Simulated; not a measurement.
# N4V2Fe2, PBE: a self-consistent calculation at fixed positions

Program: an electronic-structure code (development build), plane waves with its own PAW datasets. The cell is a known structure type with other elements put in, at an estimated volume. It was generated, and needn't be a real material.

## Input

Lengths are in Å, energies in eV and positions fractional. Keys for the starting density, mixing and convergence are left out.

```yaml
crystal:
  lattice:
    - [4.790289, 0.0, 0.0]
    - [-0.586566, 4.742966, 0.0]
    - [0.0, 0.0, 2.884552]
  atoms:
    - { symbol: "N", position: [0.0, 0.0, 0.0] }
    - { symbol: V, position: [0.274, 0.231, 0.5] }
    - { symbol: V, position: [0.726, 0.769, 0.5] }
    - { symbol: "N", position: [0.5, 0.0, 0.0] }
    - { symbol: "N", position: [0.0, 0.5, 0.5] }
    - { symbol: "N", position: [0.5, 0.5, 0.0] }
    - { symbol: Fe, position: [0.2, 0.736, 0.0] }
    - { symbol: Fe, position: [0.8, 0.264, 0.0] }
kpoints:
  mp_grid: { grid: [4, 4, 6], shift: [0.0, 0.5, 0.0] }
magnetization:
  spin_polarized: false
scf:
  occupations: { method: fermi_dirac }
  lower_state_search: "off"
hamiltonian:
  pseudopotentials: { kind: paw }
  xc: pbe
basis:
  ecutwfc: 420
```

## Result

- Free energy: -16322.7397 eV per cell, -2040.3425 eV per atom (its zero depends on the PAW datasets)
- Energy extrapolated to zero smearing: -16322.6190 eV per cell
- Valence electrons: 78
- k-points at the start of the run: 32
- Spin: not polarised

Electrons near each atom are the smooth valence density's integral over a sphere (radii in Å: N 1.02, V 1.40, Fe 1.40). The spheres may overlap, only waves up to 11 Å⁻¹ are summed, and the values aren't ionic charges.

| Atom | Electrons |
|---|---|
| N 1 | 5.41 |
| V 2 | 12.92 |
| V 3 | 12.92 |
| N 4 | 5.14 |
| N 5 | 5.12 |
| N 6 | 5.03 |
| Fe 7 | 17.71 |
| Fe 8 | 17.71 |

Long-wave Fourier components of the smooth valence density, as its integral over the cell times exp(-iG·r), in electrons:

| h k l | d, Å | Re | Im |
|---|---|---|---|
| 1 0 0 | 4.754 | 5.28 | 0.00 |
| 0 1 0 | 4.743 | 0.11 | 0.00 |
| 1 -1 0 | 3.585 | -6.33 | 0.00 |
| 1 1 0 | 3.169 | 4.48 | 0.00 |
| 0 0 1 | 2.885 | 12.7 | 0.00 |
| 1 0 1 | 2.466 | 2.72 | 0.00 |
| 1 0 -1 | 2.466 | 2.72 | 0.00 |
| 0 1 1 | 2.465 | 2.21 | 0.00 |
| 0 1 -1 | 2.465 | 2.21 | 0.00 |
| 2 0 0 | 2.377 | -18.2 | 0.00 |
| 0 2 0 | 2.372 | -21.9 | 0.00 |
| 1 -1 1 | 2.247 | -25.7 | 0.00 |
| 1 -1 -1 | 2.247 | -25.7 | 0.00 |
| 2 -1 0 | 2.238 | -14.9 | 0.00 |

This state isn't known to be the ground state.
